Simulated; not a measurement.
# FeC2N2S2Mg2H4, a composed functional: a self-consistent calculation at fixed positions

Program: an electronic-structure code (development build), plane waves with its own PAW datasets. The cell is a stack of two films. It was generated, and needn't be a real material.

## Input

Lengths are in Å, energies in eV and positions fractional. Keys for the starting density, mixing and convergence are left out.

```yaml
crystal:
  lattice:
    - [3.317625, 0.044032, 0.016487]
    - [-0.082166, -6.276908, 0.004435]
    - [0.043761, -0.006308, 8.983065]
  atoms:
    - { symbol: Fe, position: [0.732342, 0.369348, 0.389664] }
    - { symbol: C, position: [0.718493, 0.056453, 0.081158] }
    - { symbol: C, position: [0.158419, 0.484484, 0.076811] }
    - { symbol: "N", position: [0.725758, 0.14493, 0.206701] }
    - { symbol: "N", position: [0.711555, 0.604048, 0.554025] }
    - { symbol: S, position: [0.212078, 0.151882, 0.52266] }
    - { symbol: S, position: [0.249371, 0.607331, 0.242235] }
    - { symbol: Mg, position: [0.970832, 0.346203, 0.682853] }
    - { symbol: Mg, position: [0.472825, 0.898358, 0.692334] }
    - { symbol: H, position: [0.965317, 0.389142, 0.896584] }
    - { symbol: H, position: [0.420213, 0.167233, 0.687643] }
    - { symbol: H, position: [0.013949, 0.871255, 0.81696] }
    - { symbol: H, position: [0.481584, 0.573351, 0.693431] }
kpoints:
  mp_grid: { grid: [5, 3, 2], shift: [0.0, 0.5, 0.0] }
magnetization:
  spin_polarized: false
scf:
  occupations: { method: methfessel_paxton, width: 0.1463 }
  lower_state_search: "off"
hamiltonian:
  pseudopotentials: { kind: paw }
  xc: { exchange: r2scan, correlation: pbe }
basis:
  ecutwfc: 500
```

## Result

- Free energy: -11474.3308 eV per cell, -882.6408 eV per atom (its zero depends on the PAW datasets)
- Energy extrapolated to zero smearing: -11474.3279 eV per cell
- Valence electrons: 70
- k-points at the start of the run: 16
- Spin: not polarised

Electrons near each atom are the smooth valence density's integral over a sphere (radii in Å: Fe 1.40, C 1.06, N 1.02, S 1.32, Mg 1.40, H 0.66). The spheres may overlap, only waves up to 11 Å⁻¹ are summed, and the values aren't ionic charges.

| Atom | Electrons |
|---|---|
| Fe 1 | 15.46 |
| C 2 | 4.09 |
| C 3 | 3.34 |
| N 4 | 5.13 |
| N 5 | 4.59 |
| S 6 | 5.60 |
| S 7 | 5.49 |
| Mg 8 | 9.56 |
| Mg 9 | 9.09 |
| H 10 | 0.52 |
| H 11 | 0.72 |
| H 12 | 0.63 |
| H 13 | 0.61 |

Long-wave Fourier components of the smooth valence density, as its integral over the cell times exp(-iG·r), in electrons:

| h k l | d, Å | Re | Im |
|---|---|---|---|
| 0 0 1 | 8.983 | -20.2 | -0.36 |
| 0 1 0 | 6.275 | -10.0 | -16.3 |
| 0 1 1 | 5.148 | 1.54 | 15.8 |
| 0 1 -1 | 5.140 | 14.5 | 0.03 |
| 0 0 2 | 4.491 | -7.51 | -9.42 |
| 0 1 2 | 3.655 | 1.73 | -10.9 |
| 0 1 -2 | 3.650 | -9.09 | 6.58 |
| 1 0 0 | 3.317 | -0.90 | 13.4 |
| 0 2 0 | 3.138 | 2.55 | 12.6 |
| 1 0 1 | 3.121 | 10.2 | -7.36 |
| 1 0 -1 | 3.101 | -5.24 | -8.88 |
| 0 0 3 | 2.994 | 12.1 | -10.8 |
| 1 -1 0 | 2.965 | -19.8 | 3.11 |
| 0 2 1 | 2.964 | -5.53 | -10.1 |

This state isn't known to be the ground state.
